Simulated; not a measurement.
# Fe2O2Cl2, PBE: a self-consistent calculation at fixed positions

Program: an electronic-structure code (development build), plane waves with its own PAW datasets. The cell is strained, with displaced atoms. It was generated, and needn't be a real material.

## Input

Lengths are in Å, energies in eV and positions fractional. Keys for the starting density, mixing and convergence are left out.

```yaml
crystal:
  lattice:
    - [3.705632, -0.023287, 0.047913]
    - [-0.049369, 7.993157, 0.070716]
    - [0.042163, 0.029354, 3.276104]
  atoms:
    - { symbol: Fe, position: [0.010981, 0.048491, 0.50004] }
    - { symbol: Fe, position: [0.547215, 0.890433, 0.01232] }
    - { symbol: O, position: [0.997317, 0.90462, 0.965961] }
    - { symbol: O, position: [0.516228, 0.061265, 0.520735] }
    - { symbol: Cl, position: [0.027736, 0.29481, 0.006536] }
    - { symbol: Cl, position: [0.475183, 0.682835, 0.495541] }
kpoints:
  mp_grid: { grid: [5, 3, 6], shift: [0.5, 0.5, 0.0] }
magnetization:
  spin_polarized: false
scf:
  occupations: { method: fermi_dirac }
  lower_state_search: "off"
hamiltonian:
  pseudopotentials: { kind: paw }
  xc: pbe
basis:
  ecutwfc: 420
```

## Result

- Free energy: -12253.5014 eV per cell, -2042.2502 eV per atom (its zero depends on the PAW datasets)
- Energy extrapolated to zero smearing: -12253.3803 eV per cell
- Valence electrons: 58
- k-points at the start of the run: 46
- Spin: not polarised

Electrons near each atom are the smooth valence density's integral over a sphere (radii in Å: Fe 1.40, O 0.95, Cl 1.28). The spheres may overlap, only waves up to 11 Å⁻¹ are summed, and the values aren't ionic charges.

| Atom | Electrons |
|---|---|
| Fe 1 | 16.41 |
| Fe 2 | 16.61 |
| O 3 | 5.77 |
| O 4 | 5.66 |
| Cl 5 | 6.09 |
| Cl 6 | 6.18 |

Long-wave Fourier components of the smooth valence density, as its integral over the cell times exp(-iG·r), in electrons:

| h k l | d, Å | Re | Im |
|---|---|---|---|
| 0 1 0 | 7.992 | 31.6 | 5.75 |
| 0 2 0 | 3.996 | 11.2 | 5.50 |
| 1 0 0 | 3.704 | 0.49 | 1.98 |
| 1 -1 0 | 3.377 | 5.06 | 16.7 |
| 1 1 0 | 3.345 | 0.13 | -10.9 |
| 0 0 1 | 3.275 | -0.11 | 0.40 |
| 0 1 1 | 3.050 | -1.93 | 8.76 |
| 0 1 -1 | 3.011 | -2.33 | 7.33 |
| 1 -2 0 | 2.734 | 8.24 | 6.95 |
| 1 2 0 | 2.700 | 1.52 | -4.80 |
| 0 3 0 | 2.664 | 7.03 | 2.23 |
| 0 2 1 | 2.556 | -7.97 | 26.2 |
| 0 2 -1 | 2.511 | -8.56 | 24.4 |
| 1 0 1 | 2.486 | -7.12 | 4.35 |

This state isn't known to be the ground state.
